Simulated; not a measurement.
# Ba2Te2P2F2, PBE: a self-consistent calculation at fixed positions

Program: an electronic-structure code (development build), plane waves with its own PAW datasets. The cell is a known structure type with other elements put in, at an estimated volume. It was generated, and needn't be a real material.

## Input

Lengths are in Å, energies in eV and positions fractional. Keys for the starting density, mixing and convergence are left out.

```yaml
crystal:
  lattice:
    - [4.502044, 0.0, 0.0]
    - [0.0, 4.502044, 0.0]
    - [0.0, 0.0, 10.244053]
  atoms:
    - { symbol: Ba, position: [0.25, 0.25, 0.33177] }
    - { symbol: Ba, position: [0.75, 0.75, 0.66823] }
    - { symbol: Te, position: [0.25, 0.75, 0.0] }
    - { symbol: Te, position: [0.75, 0.25, 0.0] }
    - { symbol: P, position: [0.75, 0.75, 0.1491] }
    - { symbol: P, position: [0.25, 0.25, 0.8509] }
    - { symbol: F, position: [0.25, 0.75, 0.5] }
    - { symbol: F, position: [0.75, 0.25, 0.5] }
kpoints:
  mp_grid: { grid: [4, 4, 2], shift: [0.0, 0.0, 0.5] }
magnetization:
  spin_polarized: false
scf:
  occupations: { method: fermi_dirac }
  lower_state_search: "off"
hamiltonian:
  pseudopotentials: { kind: paw }
  xc: pbe
basis:
  ecutwfc: 420
```

## Result

- Free energy: -28991.1202 eV per cell, -3623.8900 eV per atom (its zero depends on the PAW datasets)
- Energy extrapolated to zero smearing: -28991.0124 eV per cell
- Valence electrons: 76
- k-points at the start of the run: 6
- Spin: not polarised

Electrons near each atom are the smooth valence density's integral over a sphere (radii in Å: Ba 1.40, Te 1.40, P 1.39, F 0.96). The spheres may overlap, only waves up to 11 Å⁻¹ are summed, and the values aren't ionic charges.

| Atom | Electrons |
|---|---|
| Ba 1 | 7.30 |
| Ba 2 | 7.30 |
| Te 3 | 14.11 |
| Te 4 | 14.11 |
| P 5 | 4.40 |
| P 6 | 4.40 |
| F 7 | 6.66 |
| F 8 | 6.66 |

Long-wave Fourier components of the smooth valence density, as its integral over the cell times exp(-iG·r), in electrons:

| h k l | d, Å | Re | Im |
|---|---|---|---|
| 0 0 1 | 10.244 | 13.2 | 0.00 |
| 0 0 2 | 5.122 | 30.2 | 0.00 |
| 0 1 1 | 4.122 | -4.53 | 0.00 |
| 0 1 -1 | 4.122 | 4.53 | 0.00 |
| 1 0 1 | 4.122 | -4.53 | 0.00 |
| 1 0 -1 | 4.122 | 4.53 | 0.00 |
| 0 0 3 | 3.415 | 12.9 | 0.00 |
| 0 1 2 | 3.381 | 11.3 | 0.00 |
| 0 1 -2 | 3.381 | -11.3 | 0.00 |
| 1 0 2 | 3.381 | 11.3 | 0.00 |
| 1 0 -2 | 3.381 | -11.3 | 0.00 |
| 1 1 0 | 3.183 | 19.4 | 0.00 |
| 1 -1 0 | 3.183 | -19.4 | 0.00 |
| 1 1 1 | 3.040 | 9.02 | 0.00 |

This state isn't known to be the ground state.
